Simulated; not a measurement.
# GeMg, a composed functional: a self-consistent calculation at fixed positions

Program: an electronic-structure code (development build), plane waves with its own PAW datasets. The system is an isolated atom, molecule or cluster in a periodic box.

## Input

Lengths are in Å, energies in eV and positions fractional. Keys for the starting density, mixing and convergence are left out.

```yaml
crystal:
  lattice:
    - [11.970746, 0.0, 0.0]
    - [0.0, 13.119334, 0.0]
    - [0.0, 0.0, 11.341614]
  atoms:
    - { symbol: Ge, position: [0.757349, 0.725219, 0.52292] }
    - { symbol: Mg, position: [0.577923, 0.842283, 0.400418] }
kpoints:
  mp_grid: { grid: [1, 1, 1], shift: [0.0, 0.0, 0.0] }
magnetization:
  spin_polarized: false
scf:
  occupations: { method: fermi_dirac }
  lower_state_search: "off"
hamiltonian:
  pseudopotentials: { kind: paw }
  xc: { exchange: r2scan, correlation: pbe }
basis:
  ecutwfc: 500
```

## Result

- Free energy: -6222.9417 eV per cell, -3111.4709 eV per atom (its zero depends on the PAW datasets)
- Energy extrapolated to zero smearing: -6222.7690 eV per cell
- Valence electrons: 24
- k-points at the start of the run: 1
- Spin: not polarised

Electrons near each atom are the smooth valence density's integral over a sphere (radii in Å: Ge 1.40, Mg 1.40). The spheres may overlap, only waves up to 11 Å⁻¹ are summed, and the values aren't ionic charges.

| Atom | Electrons |
|---|---|
| Ge 1 | 12.38 |
| Mg 2 | 8.62 |

Long-wave Fourier components of the smooth valence density, as its integral over the cell times exp(-iG·r), in electrons:

| h k l | d, Å | Re | Im |
|---|---|---|---|
| 0 1 0 | 13.119 | 3.08 | 21.6 |
| 1 0 0 | 11.971 | -7.74 | 18.2 |
| 0 0 1 | 11.342 | -21.2 | -3.57 |
| 1 1 0 | 8.843 | -21.4 | -5.90 |
| 1 -1 0 | 8.843 | 12.4 | 6.58 |
| 0 1 1 | 8.580 | 0.57 | -22.5 |
| 0 1 -1 | 8.580 | -4.70 | -16.1 |
| 1 0 1 | 8.233 | 6.64 | -11.9 |
| 1 0 -1 | 8.233 | 5.32 | -21.4 |
| 1 1 1 | 6.974 | 16.8 | 7.66 |
| 1 1 -1 | 6.974 | 21.4 | 2.12 |
| 1 -1 1 | 6.974 | -6.42 | -2.51 |
| 1 -1 -1 | 6.974 | -17.5 | -6.97 |
| 0 2 0 | 6.560 | -15.7 | 4.24 |

This state isn't known to be the ground state.
